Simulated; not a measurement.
# IrCs2Br6, a composed functional: a self-consistent calculation at fixed positions

Program: an electronic-structure code (development build), plane waves with its own PAW datasets. The cell is a known structure type with other elements put in, at an estimated volume. It was generated, and needn't be a real material.

## Input

Lengths are in Å, energies in eV and positions fractional. Keys for the starting density, mixing and convergence are left out.

```yaml
crystal:
  lattice:
    - [0.0, 5.227642, 5.227642]
    - [5.227642, 0.0, 5.227642]
    - [5.227642, 5.227642, 0.0]
  atoms:
    - { symbol: Ir, position: [0.0, 0.0, 0.0] }
    - { symbol: Cs, position: [0.25, 0.25, 0.25] }
    - { symbol: Cs, position: [0.75, 0.75, 0.75] }
    - { symbol: Br, position: [0.77, 0.23, 0.23] }
    - { symbol: Br, position: [0.23, 0.77, 0.23] }
    - { symbol: Br, position: [0.23, 0.77, 0.77] }
    - { symbol: Br, position: [0.77, 0.23, 0.77] }
    - { symbol: Br, position: [0.23, 0.23, 0.77] }
    - { symbol: Br, position: [0.77, 0.77, 0.23] }
kpoints:
  mp_grid: { grid: [3, 3, 3], shift: [0.0, 0.0, 0.0] }
magnetization:
  spin_polarized: false
scf:
  occupations: { method: fermi_dirac }
  lower_state_search: "off"
hamiltonian:
  pseudopotentials: { kind: paw }
  xc: { exchange: r2scan, correlation: pbesol }
basis:
  ecutwfc: 500
```

## Result

- Free energy: -40159.1327 eV per cell, -4462.1259 eV per atom (its zero depends on the PAW datasets)
- Energy extrapolated to zero smearing: -40159.0169 eV per cell
- Valence electrons: 77
- k-points at the start of the run: 4
- Spin: not polarised

Electrons near each atom are the smooth valence density's integral over a sphere (radii in Å: Ir 1.40, Cs 1.40, Br 1.40). The spheres may overlap, only waves up to 11 Å⁻¹ are summed, and the values aren't ionic charges.

| Atom | Electrons |
|---|---|
| Ir 1 | 16.19 |
| Cs 2 | 6.70 |
| Cs 3 | 6.70 |
| Br 4 | 6.21 |
| Br 5 | 6.21 |
| Br 6 | 6.21 |
| Br 7 | 6.21 |
| Br 8 | 6.21 |
| Br 9 | 6.21 |

Long-wave Fourier components of the smooth valence density, as its integral over the cell times exp(-iG·r), in electrons:

| h k l | d, Å | Re | Im |
|---|---|---|---|
| 0 0 1 | 6.036 | 18.9 | 0.00 |
| 0 1 0 | 6.036 | 18.9 | 0.00 |
| 1 0 0 | 6.036 | 18.9 | 0.00 |
| 1 1 1 | 6.036 | 18.9 | 0.00 |
| 0 1 1 | 5.228 | 12.7 | 0.00 |
| 1 0 1 | 5.228 | 12.7 | 0.00 |
| 1 1 0 | 5.228 | 12.7 | 0.00 |
| 0 1 -1 | 3.696 | 12.6 | 0.00 |
| 1 0 -1 | 3.696 | 12.6 | 0.00 |
| 1 1 2 | 3.696 | 12.6 | 0.00 |
| 1 2 1 | 3.696 | 12.6 | 0.00 |
| 1 -1 0 | 3.696 | 12.6 | 0.00 |
| 2 1 1 | 3.696 | 12.6 | 0.00 |
| 0 1 2 | 3.152 | 9.59 | 0.00 |

This state isn't known to be the ground state.
